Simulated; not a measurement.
# LuPb3, PBE: a self-consistent calculation at fixed positions

Program: an electronic-structure code (development build), plane waves with its own PAW datasets. The cell is a known structure type with other elements put in, at an estimated volume. It was generated, and needn't be a real material.

## Input

Lengths are in Å, energies in eV and positions fractional. Keys for the starting density, mixing and convergence are left out.

```yaml
crystal:
  lattice:
    - [4.81826, 0.0, 0.0]
    - [0.0, 4.81826, 0.0]
    - [0.0, 0.0, 4.81826]
  atoms:
    - { symbol: Lu, position: [0.0, 0.0, 0.0] }
    - { symbol: Pb, position: [0.0, 0.5, 0.5] }
    - { symbol: Pb, position: [0.5, 0.0, 0.5] }
    - { symbol: Pb, position: [0.5, 0.5, 0.0] }
kpoints:
  mp_grid: { grid: [4, 4, 4], shift: [0.0, 0.0, 0.0] }
magnetization:
  spin_polarized: false
scf:
  occupations: { method: fermi_dirac }
  lower_state_search: "off"
hamiltonian:
  pseudopotentials: { kind: paw }
  xc: pbe
basis:
  ecutwfc: 420
```

## Result

- Free energy: -50452.3138 eV per cell, -12613.0784 eV per atom (its zero depends on the PAW datasets)
- Energy extrapolated to zero smearing: -50452.2849 eV per cell
- Valence electrons: 67
- k-points at the start of the run: 10
- Spin: not polarised

Electrons near each atom are the smooth valence density's integral over a sphere (radii in Å: Lu 1.40, Pb 1.40). The spheres may overlap, only waves up to 11 Å⁻¹ are summed, and the values aren't ionic charges.

| Atom | Electrons |
|---|---|
| Lu 1 | 22.74 |
| Pb 2 | 12.06 |
| Pb 3 | 12.06 |
| Pb 4 | 12.06 |

Long-wave Fourier components of the smooth valence density, as its integral over the cell times exp(-iG·r), in electrons:

| h k l | d, Å | Re | Im |
|---|---|---|---|
| 0 0 1 | 4.818 | 10.3 | 0.00 |
| 0 1 0 | 4.818 | 10.3 | 0.00 |
| 1 0 0 | 4.818 | 10.3 | 0.00 |
| 0 1 1 | 3.407 | 9.79 | 0.00 |
| 0 1 -1 | 3.407 | 9.79 | 0.00 |
| 1 0 1 | 3.407 | 9.79 | 0.00 |
| 1 0 -1 | 3.407 | 9.79 | 0.00 |
| 1 1 0 | 3.407 | 9.79 | 0.00 |
| 1 -1 0 | 3.407 | 9.79 | 0.00 |
| 1 1 1 | 2.782 | 36.9 | 0.00 |
| 1 1 -1 | 2.782 | 36.9 | 0.00 |
| 1 -1 1 | 2.782 | 36.9 | 0.00 |
| 1 -1 -1 | 2.782 | 36.9 | 0.00 |
| 0 0 2 | 2.409 | 31.9 | 0.00 |

This state isn't known to be the ground state.
